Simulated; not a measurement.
# Ag4Si4Gd2, PBE: a self-consistent calculation at fixed positions

Program: an electronic-structure code (development build), plane waves with its own PAW datasets. The cell is a known structure type with other elements put in, at an estimated volume. It was generated, and needn't be a real material.

## Input

Lengths are in Å, energies in eV and positions fractional. Keys for the starting density, mixing and convergence are left out.

```yaml
crystal:
  lattice:
    - [0.0, 4.24534367, 0.0]
    - [4.24534367, 0.0, 0.0]
    - [4.24534267, 4.24534267, -10.33503239]
  atoms:
    - { symbol: Ag, position: [0.75, 0.25, 0.25], spin: 0.0 }
    - { symbol: Ag, position: [0.75, 0.25, 0.75], spin: 0.0 }
    - { symbol: Ag, position: [0.25, 0.75, 0.25], spin: 0.0 }
    - { symbol: Ag, position: [0.25, 0.75, 0.75], spin: 0.0 }
    - { symbol: Si, position: [0.378, 0.378, 0.122], spin: 0.0 }
    - { symbol: Si, position: [0.378, 0.378, 0.622], spin: 0.0 }
    - { symbol: Si, position: [0.622, 0.622, 0.378], spin: 0.0 }
    - { symbol: Si, position: [0.622, 0.622, 0.878], spin: 0.0 }
    - { symbol: Gd, position: [0.0, 0.0, 0.0], spin: 7.0 }
    - { symbol: Gd, position: [0.0, 0.0, 0.5], spin: -7.0 }
kpoints:
  mp_grid: { grid: [5, 5, 2], shift: [0.5, 0.5, 0.5] }
magnetization:
  spin_polarized: true
scf:
  occupations: { method: gaussian, width: 0.1376 }
hamiltonian:
  pseudopotentials: { kind: paw }
  xc: pbe
basis:
  ecutwfc: 420
```

## Result

- Free energy: -51573.4057 eV per cell, -5157.3406 eV per atom (its zero depends on the PAW datasets)
- Energy extrapolated to zero smearing: -51573.3884 eV per cell
- Valence electrons: 128
- k-points at the start of the run: 15
- Spin: collinear
- Total spin moment of the cell: about 0.0 μB

Electrons near each atom are the smooth valence density's integral over a sphere (radii in Å: Ag 1.40, Si 1.40, Gd 1.40). The spheres may overlap, only waves up to 11 Å⁻¹ are summed, and the values aren't ionic charges. The spin moments are the program's own, from other spheres that don't overlap.

| Atom | Electrons | Spin moment, μB |
|---|---|---|
| Ag 1 | 18.37 | 0.00 |
| Ag 2 | 18.37 | 0.00 |
| Ag 3 | 18.37 | 0.00 |
| Ag 4 | 18.37 | 0.00 |
| Si 5 | 3.50 | -0.02 |
| Si 6 | 3.50 | 0.02 |
| Si 7 | 3.50 | 0.02 |
| Si 8 | 3.50 | -0.02 |
| Gd 9 | 15.64 | 6.95 |
| Gd 10 | 15.64 | -6.95 |

Long-wave Fourier components of the smooth valence density, as its integral over the cell times exp(-iG·r), in electrons:

| h k l | d, Å | Re | Im |
|---|---|---|---|
| 0 0 2 | 5.168 | -35.9 | 0.00 |
| 0 1 0 | 3.927 | 19.7 | 0.00 |
| 0 1 2 | 3.927 | 19.7 | 0.00 |
| 1 0 0 | 3.927 | 19.7 | 0.00 |
| 1 0 2 | 3.927 | 19.7 | 0.00 |
| 1 1 2 | 3.002 | -25.5 | 0.00 |
| 1 -1 0 | 3.002 | -25.5 | 0.00 |
| 0 1 4 | 2.675 | 20.5 | 0.00 |
| 0 1 -2 | 2.675 | 20.5 | 0.00 |
| 1 0 4 | 2.675 | 20.5 | 0.00 |
| 1 0 -2 | 2.675 | 20.5 | 0.00 |
| 1 1 0 | 2.596 | 62.9 | 0.00 |
| 1 1 4 | 2.596 | 62.9 | 0.00 |
| 1 -1 2 | 2.596 | 62.9 | 0.00 |

This state isn't known to be the ground state.
